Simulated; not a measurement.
# K4, a composed functional: a self-consistent calculation at fixed positions

Program: an electronic-structure code (development build), plane waves with its own PAW datasets. The cell is strained, with displaced atoms. It was generated, and needn't be a real material.

## Input

Lengths are in Å, energies in eV and positions fractional. Keys for the starting density, mixing and convergence are left out.

```yaml
crystal:
  lattice:
    - [-2.639976, 2.638719, 7.896075]
    - [5.258109, 0.010953, 5.253118]
    - [0.00453, 5.262699, 0.006423]
  atoms:
    - { symbol: K, position: [0.024962, 0.977964, 0.946161] }
    - { symbol: K, position: [0.069715, 0.430112, 0.476189] }
    - { symbol: K, position: [0.482338, 0.267276, 0.783686] }
    - { symbol: K, position: [0.492883, 0.778594, 0.264895] }
kpoints:
  mp_grid: { grid: [2, 2, 3], shift: [0, 0, 0] }
magnetization:
  spin_polarized: false
scf:
  occupations: { method: fermi_dirac }
hamiltonian:
  pseudopotentials: { kind: paw }
  xc:
    exchange: pbe
    correlation: pbe
    exx: { coeff: 0.404, omega: 0.28 }
basis:
  ecutwfc: 420
```

## Result

The hybrid ran on the mesh above. Its free energy and density were then corrected to a 3×3×4 mesh, by adding the change that a PBE run showed between the two meshes.

- Free energy: -6156.6042 eV per cell, -1539.1510 eV per atom (its zero depends on the PAW datasets)
- Valence electrons: 36
- k-points at the start of the run: 8
- Spin: not polarised

Electrons near each atom are the smooth valence density's integral over a sphere (radii in Å: K 1.40). The spheres may overlap, only waves up to 11 Å⁻¹ are summed, and the values aren't ionic charges.

| Atom | Electrons |
|---|---|
| K 1 | 7.80 |
| K 2 | 7.81 |
| K 3 | 7.81 |
| K 4 | 7.80 |

Long-wave Fourier components of the smooth valence density, as its integral over the cell times exp(-iG·r), in electrons:

| h k l | d, Å | Re | Im |
|---|---|---|---|
| 1 0 0 | 7.451 | -0.79 | -5.82 |
| 0 1 0 | 6.654 | 1.20 | -2.27 |
| 1 1 0 | 6.649 | -1.04 | -0.08 |
| 1 0 1 | 4.963 | -0.17 | 3.20 |
| 0 0 1 | 4.962 | 0.49 | 1.11 |
| 1 1 1 | 4.301 | -0.09 | 5.72 |
| 0 1 -1 | 4.289 | -0.33 | 0.45 |
| 1 -1 0 | 4.132 | 1.96 | 2.96 |
| 2 1 0 | 4.128 | 1.75 | 1.58 |
| 2 0 0 | 3.726 | 21.0 | -4.52 |
| 0 1 1 | 3.725 | 21.4 | 2.53 |
| 2 1 1 | 3.725 | 23.1 | -2.37 |
| 1 -1 1 | 3.719 | 22.0 | -2.84 |
| 1 2 0 | 3.716 | 22.6 | 0.77 |

This state isn't known to be the ground state.
